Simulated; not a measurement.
# PdPt, a composed functional: a self-consistent calculation at fixed positions

Program: an electronic-structure code (development build), plane waves with its own PAW datasets. The system is an isolated atom, molecule or cluster in a periodic box.

## Input

Lengths are in Å, energies in eV and positions fractional. Keys for the starting density, mixing and convergence are left out.

```yaml
crystal:
  lattice:
    - [13.604125, 0.0, 0.0]
    - [0.0, 13.02992, 0.0]
    - [0.0, 0.0, 10.661462]
  atoms:
    - { symbol: Pd, position: [0.388713678, 0.408966692, 0.504548278], spin: 2.0 }
    - { symbol: Pt, position: [0.611286322, 0.591033308, 0.495451722], spin: 2.0 }
kpoints:
  mp_grid: { grid: [1, 1, 1], shift: [0.0, 0.0, 0.0] }
magnetization:
  spin_polarized: true
scf:
  occupations: { method: fermi_dirac, width: 0.0597 }
hamiltonian:
  pseudopotentials: { kind: paw }
  xc: { exchange: pbe, correlation: lyp }
basis:
  ecutwfc: 420
```

## Result

- Free energy: -19471.4357 eV per cell, -9735.7178 eV per atom (its zero depends on the PAW datasets)
- Energy extrapolated to zero smearing: -19471.3580 eV per cell
- Valence electrons: 36
- k-points at the start of the run: 1
- Spin: collinear
- Total spin moment of the cell: about 2.0 μB

Electrons near each atom are the smooth valence density's integral over a sphere (radii in Å: Pd 1.40, Pt 1.40). The spheres may overlap, only waves up to 11 Å⁻¹ are summed, and the values aren't ionic charges. The spin moments are the program's own, from other spheres that don't overlap.

| Atom | Electrons | Spin moment, μB |
|---|---|---|
| Pd 1 | 16.83 | 0.36 |
| Pt 2 | 16.41 | 1.44 |

Long-wave Fourier components of the smooth valence density, as its integral over the cell times exp(-iG·r), in electrons:

| h k l | d, Å | Re | Im |
|---|---|---|---|
| 1 0 0 | 13.604 | -26.9 | 0.12 |
| 0 1 0 | 13.030 | -29.4 | 0.09 |
| 0 0 1 | 10.662 | -34.5 | 0.00 |
| 1 1 0 | 9.410 | 10.1 | -0.05 |
| 1 -1 0 | 9.410 | 33.8 | -0.01 |
| 1 0 1 | 8.392 | 26.4 | -0.01 |
| 1 0 -1 | 8.392 | 25.1 | -0.01 |
| 0 1 1 | 8.251 | 28.7 | 0.00 |
| 0 1 -1 | 8.251 | 27.7 | 0.00 |
| 1 1 1 | 7.055 | -10.6 | -0.10 |
| 1 1 -1 | 7.055 | -8.84 | -0.10 |
| 1 -1 1 | 7.055 | -32.6 | -0.01 |
| 1 -1 -1 | 7.055 | -32.3 | -0.01 |
| 2 0 0 | 6.802 | 5.66 | 0.13 |

This state isn't known to be the ground state.
